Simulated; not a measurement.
# Cd2O6C2H4, a composed functional: a self-consistent calculation at fixed positions

Program: an electronic-structure code (development build), plane waves with its own PAW datasets. The cell is a known structure type with other elements put in, then strained and with its atoms displaced. It was generated, and needn't be a real material.

## Input

Lengths are in Å, energies in eV and positions fractional. Keys for the starting density, mixing and convergence are left out.

```yaml
crystal:
  lattice:
    - [3.530262, -0.08509, -0.04572]
    - [-0.155132, 6.356993, -0.068468]
    - [-1.706128, -0.04305, 7.987511]
  atoms:
    - { symbol: Cd, position: [0.498122, 0.503869, 0.505236] }
    - { symbol: Cd, position: [0.502601, 0.994384, 0.500957] }
    - { symbol: O, position: [0.110131, 0.742221, 0.443215] }
    - { symbol: O, position: [0.880657, 0.245983, 0.568062] }
    - { symbol: O, position: [0.432144, 0.433837, 0.225626] }
    - { symbol: O, position: [0.577963, 0.937045, 0.770884] }
    - { symbol: O, position: [0.579113, 0.561187, 0.777559] }
    - { symbol: O, position: [0.42087, 0.065788, 0.228687] }
    - { symbol: C, position: [0.413381, 0.248295, 0.145417] }
    - { symbol: C, position: [0.578359, 0.748439, 0.85122] }
    - { symbol: H, position: [0.392495, 0.253677, 0.002562] }
    - { symbol: H, position: [0.599482, 0.756917, 0.995189] }
    - { symbol: H, position: [0.052005, 0.75451, 0.315949] }
    - { symbol: H, position: [0.944636, 0.241152, 0.688938] }
kpoints:
  mp_grid: { grid: [5, 3, 3], shift: [0.5, 0.0, 0.0] }
magnetization:
  spin_polarized: false
scf:
  occupations: { method: gaussian, width: 0.1057 }
  lower_state_search: "off"
hamiltonian:
  pseudopotentials: { kind: paw }
  xc: { exchange: { rpw86: 0.25, slater: 0.75 }, correlation: pbe }
basis:
  ecutwfc: 420
```

## Result

- Free energy: -20110.1619 eV per cell, -1436.4401 eV per atom (its zero depends on the PAW datasets)
- Energy extrapolated to zero smearing: -20110.1619 eV per cell
- Valence electrons: 88
- k-points at the start of the run: 23
- Spin: not polarised

Electrons near each atom are the smooth valence density's integral over a sphere (radii in Å: Cd 1.40, O 0.95, C 1.06, H 0.66). The spheres may overlap, only waves up to 11 Å⁻¹ are summed, and the values aren't ionic charges.

| Atom | Electrons |
|---|---|
| Cd 1 | 18.83 |
| Cd 2 | 19.00 |
| O 3 | 5.78 |
| O 4 | 5.81 |
| O 5 | 5.77 |
| O 6 | 5.74 |
| O 7 | 5.79 |
| O 8 | 5.76 |
| C 9 | 4.85 |
| C 10 | 4.79 |
| H 11 | 0.77 |
| H 12 | 0.76 |
| H 13 | 0.91 |
| H 14 | 1.05 |

Long-wave Fourier components of the smooth valence density, as its integral over the cell times exp(-iG·r), in electrons:

| h k l | d, Å | Re | Im |
|---|---|---|---|
| 0 0 1 | 7.963 | -39.0 | 1.15 |
| 0 1 0 | 6.350 | -0.05 | 0.78 |
| 0 1 -1 | 5.019 | 7.70 | -0.89 |
| 0 1 1 | 4.913 | -8.02 | -1.51 |
| 0 0 2 | 3.982 | 18.2 | -1.57 |
| 1 0 -1 | 3.449 | 29.3 | 0.10 |
| 1 0 0 | 3.439 | -43.1 | 0.43 |
| 0 1 -2 | 3.407 | 14.1 | 1.22 |
| 0 1 2 | 3.341 | -14.4 | 1.77 |
| 0 2 0 | 3.175 | 24.8 | -0.32 |
| 1 -1 0 | 3.092 | -0.17 | 0.81 |
| 1 -1 -1 | 3.086 | 21.3 | -1.25 |
| 1 1 -1 | 2.978 | -19.7 | -0.80 |
| 0 2 -1 | 2.972 | -19.8 | -0.17 |

This state isn't known to be the ground state.
